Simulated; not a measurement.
# LiRu3Pd, PBE: a self-consistent calculation at fixed positions

Program: an electronic-structure code (development build), plane waves with its own PAW datasets. The cell is a known structure type with other elements put in, then strained and with its atoms displaced. It was generated, and needn't be a real material.

## Input

Lengths are in Å, energies in eV and positions fractional. Keys for the starting density, mixing and convergence are left out.

```yaml
crystal:
  lattice:
    - [0.055183, 4.05451, 0.062143]
    - [3.902794, 0.055183, 0.105589]
    - [1.84476, 1.975849, -5.014399]
  atoms:
    - { symbol: Li, position: [0.665241, 0.67723, 0.742106] }
    - { symbol: Ru, position: [0.746179, 0.228391, 0.514765] }
    - { symbol: Ru, position: [0.229782, 0.747214, 0.509852] }
    - { symbol: Pd, position: [0.983585, 0.991448, 0.006819] }
    - { symbol: Ru, position: [0.37103, 0.389344, 0.21879] }
kpoints:
  mp_grid: { grid: [5, 5, 4], shift: [0.5, 0.5, 0.0] }
magnetization:
  spin_polarized: false
scf:
  occupations: { method: fermi_dirac }
  lower_state_search: "off"
hamiltonian:
  pseudopotentials: { kind: paw }
  xc: pbe
basis:
  ecutwfc: 420
```

## Result

- Free energy: -24809.5411 eV per cell, -4961.9082 eV per atom (its zero depends on the PAW datasets)
- Energy extrapolated to zero smearing: -24809.4181 eV per cell
- Valence electrons: 69
- k-points at the start of the run: 51
- Spin: not polarised

Electrons near each atom are the smooth valence density's integral over a sphere (radii in Å: Li 1.40, Ru 1.40, Pd 1.40). The spheres may overlap, only waves up to 11 Å⁻¹ are summed, and the values aren't ionic charges.

| Atom | Electrons |
|---|---|
| Li 1 | 4.06 |
| Ru 2 | 15.11 |
| Ru 3 | 15.16 |
| Pd 4 | 17.00 |
| Ru 5 | 15.16 |

Long-wave Fourier components of the smooth valence density, as its integral over the cell times exp(-iG·r), in electrons:

| h k l | d, Å | Re | Im |
|---|---|---|---|
| 0 0 1 | 5.091 | -8.65 | -9.10 |
| 1 0 0 | 3.804 | 5.74 | -4.92 |
| 1 0 1 | 3.727 | 0.54 | 5.67 |
| 0 1 0 | 3.706 | 5.15 | -4.48 |
| 0 1 1 | 3.578 | 1.76 | 6.06 |
| 1 1 1 | 2.847 | 3.44 | 0.14 |
| 1 -1 0 | 2.772 | 3.78 | 1.73 |
| 1 0 -1 | 2.641 | 16.2 | -4.67 |
| 0 1 -1 | 2.629 | 14.8 | -5.88 |
| 1 0 2 | 2.565 | 15.6 | 6.25 |
| 1 1 0 | 2.550 | 25.4 | 10.7 |
| 0 0 2 | 2.546 | 16.7 | -6.40 |
| 0 1 2 | 2.495 | 15.0 | 5.14 |
| 1 -1 1 | 2.453 | 27.0 | -6.79 |

This state isn't known to be the ground state.
